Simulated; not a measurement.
# TiOW4C4, r2SCAN: a self-consistent calculation at fixed positions

Program: an electronic-structure code (development build), plane waves with its own PAW datasets. The cell is a stack of two films. It was generated, and needn't be a real material.

## Input

Lengths are in Å, energies in eV and positions fractional. Keys for the starting density, mixing and convergence are left out.

```yaml
crystal:
  lattice:
    - [2.956243, -0.033584, -0.050697]
    - [1.507205, -2.589909, -0.000782]
    - [-0.251001, -0.140444, 14.641958]
  atoms:
    - { symbol: Ti, position: [0.222699, 0.219481, 0.127959], spin: 1.0 }
    - { symbol: O, position: [0.543241, 0.579955, 0.047211], spin: 0.0 }
    - { symbol: W, position: [0.764559, 0.018569, 0.353161], spin: 1.0 }
    - { symbol: W, position: [0.742016, 0.036471, 0.536156], spin: 1.0 }
    - { symbol: W, position: [0.779739, 0.056738, 0.729756], spin: 1.0 }
    - { symbol: W, position: [0.710128, 0.112504, 0.920686], spin: 1.0 }
    - { symbol: C, position: [0.419015, 0.761234, 0.249212], spin: 0.0 }
    - { symbol: C, position: [0.412918, 0.723364, 0.438873], spin: 0.0 }
    - { symbol: C, position: [0.434897, 0.755572, 0.631572], spin: 0.0 }
    - { symbol: C, position: [0.430428, 0.814017, 0.828249], spin: 0.0 }
kpoints:
  mp_grid: { grid: [7, 7, 2], shift: [0.0, 0.5, 0.0] }
magnetization:
  spin_polarized: true
scf:
  occupations: { method: fermi_dirac }
hamiltonian:
  pseudopotentials: { kind: paw }
  xc: r2scan
basis:
  ecutwfc: 500
```

## Result

- Free energy: -45668.1367 eV per cell, -4566.8137 eV per atom (its zero depends on the PAW datasets)
- Energy extrapolated to zero smearing: -45668.0722 eV per cell
- Valence electrons: 90
- k-points at the start of the run: 50
- Spin: collinear
- Total spin moment of the cell: about 0.1 μB

Electrons near each atom are the smooth valence density's integral over a sphere (radii in Å: Ti 1.40, O 0.95, W 1.40, C 1.06). The spheres may overlap, only waves up to 11 Å⁻¹ are summed, and the values aren't ionic charges. The spin moments are the program's own, from other spheres that don't overlap.

| Atom | Electrons | Spin moment, μB |
|---|---|---|
| Ti 1 | 11.23 | 0.14 |
| O 2 | 5.76 | 0.00 |
| W 3 | 12.95 | 0.00 |
| W 4 | 12.93 | 0.00 |
| W 5 | 12.84 | 0.00 |
| W 6 | 12.68 | -0.05 |
| C 7 | 3.72 | -0.01 |
| C 8 | 4.20 | 0.00 |
| C 9 | 4.06 | 0.00 |
| C 10 | 4.11 | 0.00 |

Long-wave Fourier components of the smooth valence density, as its integral over the cell times exp(-iG·r), in electrons:

| h k l | d, Å | Re | Im |
|---|---|---|---|
| 0 0 1 | 14.633 | -1.88 | 2.98 |
| 0 0 2 | 7.317 | 3.38 | 1.71 |
| 0 0 3 | 4.878 | 0.47 | -4.92 |
| 0 0 4 | 3.658 | -5.58 | -2.28 |
| 0 0 5 | 2.927 | -12.8 | 16.5 |
| 1 1 0 | 2.588 | 7.76 | 10.2 |
| 0 1 0 | 2.572 | 20.4 | -4.79 |
| 1 1 -1 | 2.557 | 3.10 | -14.0 |
| 0 1 1 | 2.542 | -8.35 | -1.03 |
| 1 1 1 | 2.539 | -8.79 | -1.55 |
| 1 0 0 | 2.537 | -9.58 | 14.5 |
| 0 1 -1 | 2.525 | -7.20 | -11.0 |
| 1 0 -1 | 2.516 | 6.75 | -6.92 |
| 1 0 1 | 2.483 | -11.5 | -7.34 |

This state isn't known to be the ground state.
